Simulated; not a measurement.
# Zn4NaAs3, PBE: a self-consistent calculation at fixed positions

Program: an electronic-structure code (development build), plane waves with its own PAW datasets. The cell is a crystal's, with a point defect. It was generated, and needn't be a real material.

## Input

Lengths are in Å, energies in eV and positions fractional. Keys for the starting density, mixing and convergence are left out.

```yaml
crystal:
  lattice:
    - [2.151489, 3.661471, 0.045379]
    - [-2.22161, 3.701955, -0.032681]
    - [0.228443, -2.435216, 11.003565]
  atoms:
    - { symbol: Zn, position: [0.471505, 0.509743, 0.492863] }
    - { symbol: Zn, position: [0.1069, 0.086458, 0.27619] }
    - { symbol: Zn, position: [0.946049, 0.893174, 0.727095] }
    - { symbol: Zn, position: [0.302871, 0.265368, 0.904081] }
    - { symbol: Na, position: [0.722427, 0.699452, 0.097711] }
    - { symbol: As, position: [0.24107, 0.243942, 0.682284] }
    - { symbol: As, position: [0.788022, 0.76953, 0.309732] }
    - { symbol: As, position: [0.981861, 0.000761, 0.010731] }
kpoints:
  mp_grid: { grid: [5, 5, 2], shift: [0.0, 0.0, 0.5] }
magnetization:
  spin_polarized: false
scf:
  occupations: { method: fermi_dirac, width: 0.0989 }
  lower_state_search: "off"
hamiltonian:
  pseudopotentials: { kind: paw }
  xc: pbe
basis:
  ecutwfc: 420
```

## Result

- Free energy: -29330.1783 eV per cell, -3666.2723 eV per atom (its zero depends on the PAW datasets)
- Energy extrapolated to zero smearing: -29330.1321 eV per cell
- Valence electrons: 102
- k-points at the start of the run: 25
- Spin: not polarised

Electrons near each atom are the smooth valence density's integral over a sphere (radii in Å: Zn 1.40, Na 1.40, As 1.40). The spheres may overlap, only waves up to 11 Å⁻¹ are summed, and the values aren't ionic charges.

| Atom | Electrons |
|---|---|
| Zn 1 | 10.75 |
| Zn 2 | 11.22 |
| Zn 3 | 11.16 |
| Zn 4 | 11.14 |
| Na 5 | 8.71 |
| As 6 | 14.08 |
| As 7 | 14.08 |
| As 8 | 14.00 |

Long-wave Fourier components of the smooth valence density, as its integral over the cell times exp(-iG·r), in electrons:

| h k l | d, Å | Re | Im |
|---|---|---|---|
| 0 0 1 | 11.002 | 4.71 | -0.20 |
| 0 0 2 | 5.501 | -8.36 | 1.04 |
| 0 1 0 | 3.752 | 16.2 | -1.03 |
| 0 1 -1 | 3.718 | -4.65 | -1.04 |
| 1 0 0 | 3.717 | 17.4 | -5.06 |
| 0 0 3 | 3.667 | 27.2 | -0.06 |
| 1 1 -1 | 3.657 | 12.9 | 0.85 |
| 1 0 -1 | 3.610 | -7.65 | 4.37 |
| 1 1 0 | 3.596 | -7.93 | 4.86 |
| 1 0 1 | 3.440 | 32.9 | 0.83 |
| 0 1 1 | 3.406 | 33.1 | -3.13 |
| 1 1 -2 | 3.357 | 26.4 | 2.61 |
| 0 1 -2 | 3.329 | -16.3 | -2.18 |
| 1 1 1 | 3.221 | -17.7 | -1.13 |

This state isn't known to be the ground state.
